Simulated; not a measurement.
# Cu8Cd2Ho2, PBE: a self-consistent calculation at fixed positions

Program: an electronic-structure code (development build), plane waves with its own PAW datasets. The cell matches entry 7222713 of the Crystallography Open Database, at 1.042 times its volume per atom.

## Input

Lengths are in Å, energies in eV and positions fractional. Keys for the starting density, mixing and convergence are left out.

```yaml
crystal:
  lattice:
    - [0.0, 3.66559727, 3.66559727]
    - [3.66559727, 0.0, 3.66559727]
    - [7.33119455, 7.33119455, 0.0]
  atoms:
    - { symbol: Cu, position: [0.37423, 0.37423, 0.187115], spin: 1.0 }
    - { symbol: Cu, position: [0.37423, 0.37423, 0.687115], spin: -1.0 }
    - { symbol: Cu, position: [0.87731, 0.37423, 0.187115], spin: 1.0 }
    - { symbol: Cu, position: [0.87731, 0.37423, 0.687115], spin: -1.0 }
    - { symbol: Cu, position: [0.37423, 0.37423, 0.438655], spin: 1.0 }
    - { symbol: Cu, position: [0.37423, 0.37423, 0.938655], spin: -1.0 }
    - { symbol: Cu, position: [0.37423, 0.87731, 0.187115], spin: 1.0 }
    - { symbol: Cu, position: [0.37423, 0.87731, 0.687115], spin: -1.0 }
    - { symbol: Cd, position: [0.0, 0.0, 0.0] }
    - { symbol: Cd, position: [0.0, 0.0, 0.5] }
    - { symbol: Ho, position: [0.75, 0.75, 0.375], spin: 4.0 }
    - { symbol: Ho, position: [0.75, 0.75, 0.875], spin: -4.0 }
kpoints:
  mp_grid: { grid: [4, 4, 2], shift: [0.0, 0.0, 0.5] }
magnetization:
  spin_polarized: true
scf:
  occupations: { method: fermi_dirac, width: 0.0719 }
hamiltonian:
  pseudopotentials: { kind: paw }
  xc: pbe
basis:
  ecutwfc: 420
```

## Result

- Free energy: -92151.5528 eV per cell, -7679.2961 eV per atom (its zero depends on the PAW datasets)
- Energy extrapolated to zero smearing: -92151.4626 eV per cell
- Valence electrons: 234
- k-points at the start of the run: 16 (the crystal's symmetry wasn't imposed)
- Spin: collinear

Electrons near each atom are the smooth valence density's integral over a sphere (radii in Å: Cu 1.40, Cd 1.40, Ho 1.40). The spheres may overlap, only waves up to 11 Å⁻¹ are summed, and the values aren't ionic charges. The spin moments are the program's own, from other spheres that don't overlap.

| Atom | Electrons | Spin moment, μB |
|---|---|---|
| Cu 1 | 18.57 | 0.00 |
| Cu 2 | 18.57 | 0.00 |
| Cu 3 | 18.57 | 0.00 |
| Cu 4 | 18.57 | 0.00 |
| Cu 5 | 18.56 | 0.00 |
| Cu 6 | 18.56 | 0.00 |
| Cu 7 | 18.57 | 0.00 |
| Cu 8 | 18.57 | 0.00 |
| Cd 9 | 18.80 | 0.00 |
| Cd 10 | 18.80 | 0.00 |
| Ho 11 | 18.91 | 3.63 |
| Ho 12 | 18.91 | -3.63 |

Long-wave Fourier components of the smooth valence density, as its integral over the cell times exp(-iG·r), in electrons:

| h k l | d, Å | Re | Im |
|---|---|---|---|
| 0 0 2 | 4.233 | -13.6 | -14.6 |
| 1 1 2 | 4.233 | -13.7 | 14.6 |
| 0 1 0 | 4.233 | -13.7 | -14.6 |
| 1 0 0 | 4.233 | -13.7 | -14.6 |
| 0 1 2 | 3.666 | -1.36 | 0.00 |
| 1 0 2 | 3.666 | -1.36 | 0.00 |
| 1 1 0 | 3.666 | -1.36 | 0.00 |
| 1 1 4 | 2.592 | 48.3 | 0.00 |
| 0 1 -2 | 2.592 | 48.3 | 0.00 |
| 1 0 -2 | 2.592 | 48.3 | 0.00 |
| 1 2 2 | 2.592 | 48.2 | 0.00 |
| 1 -1 0 | 2.592 | 48.2 | 0.00 |
| 2 1 2 | 2.592 | 48.2 | 0.00 |
| 0 1 4 | 2.210 | 55.4 | -55.3 |

This state isn't known to be the ground state. An open f shell has many self-consistent states, and a run often ends in a higher one.
